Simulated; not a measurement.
# HSiCuCa, a composed functional: a self-consistent calculation at fixed positions

Program: an electronic-structure code (development build), plane waves with its own PAW datasets. The cell is a known structure type with other elements put in, at an estimated volume. It was generated, and needn't be a real material.

## Input

Lengths are in Å, energies in eV and positions fractional. Keys for the starting density, mixing and convergence are left out.

```yaml
crystal:
  lattice:
    - [3.999842, 0.0, 0.0]
    - [-1.999921, 3.463968, 0.0]
    - [0.0, 0.0, 4.656558]
  atoms:
    - { symbol: H, position: [0.6667, 0.3333, 0.925], spin: 0.0 }
    - { symbol: Si, position: [0.3333, 0.6667, 0.4337], spin: 0.0 }
    - { symbol: Cu, position: [0.6667, 0.3333, 0.5568], spin: 1.0 }
    - { symbol: Ca, position: [0.0, 0.0, 0.0], spin: 0.0 }
kpoints:
  mp_grid: { grid: [5, 5, 4], shift: [0, 0, 0] }
magnetization:
  spin_polarized: true
scf:
  occupations: { method: gaussian, width: 0.0341 }
hamiltonian:
  pseudopotentials: { kind: paw }
  xc:
    exchange: hjs_pbesol
    correlation: pbesol
    exx: { coeff: 0.272, omega: 0.238 }
basis:
  ecutwfc: 420
```

## Result

- Free energy: -9043.9623 eV per cell, -2260.9906 eV per atom (its zero depends on the PAW datasets)
- Energy extrapolated to zero smearing: -9043.9617 eV per cell
- Valence electrons: 34
- k-points at the start of the run: 33
- Spin: collinear, with every site's spin moment under 0.01 μB

Electrons near each atom are the smooth valence density's integral over a sphere (radii in Å: H 0.66, Si 1.40, Cu 1.40, Ca 1.40). The spheres may overlap, only waves up to 11 Å⁻¹ are summed, and the values aren't ionic charges.

| Atom | Electrons |
|---|---|
| H 1 | 0.63 |
| Si 2 | 3.20 |
| Cu 3 | 18.80 |
| Ca 4 | 8.44 |

Long-wave Fourier components of the smooth valence density, as its integral over the cell times exp(-iG·r), in electrons:

| h k l | d, Å | Re | Im |
|---|---|---|---|
| 0 0 1 | 4.657 | -9.76 | 5.30 |
| 0 1 0 | 3.464 | -2.62 | -12.8 |
| 1 0 0 | 3.464 | -2.62 | 12.8 |
| 1 -1 0 | 3.464 | -2.63 | -12.8 |
| 0 1 1 | 2.779 | 16.6 | 7.84 |
| 0 1 -1 | 2.779 | 7.06 | 12.7 |
| 1 0 1 | 2.779 | 7.06 | -12.7 |
| 1 0 -1 | 2.779 | 16.6 | -7.84 |
| 1 -1 1 | 2.779 | 16.6 | 7.84 |
| 1 -1 -1 | 2.779 | 7.07 | 12.7 |
| 0 0 2 | 2.328 | 14.5 | -7.57 |
| 1 1 0 | 2.000 | 15.4 | 0.00 |
| 1 -2 0 | 2.000 | 15.4 | -0.01 |
| 2 -1 0 | 2.000 | 15.4 | -0.01 |

This state isn't known to be the ground state.
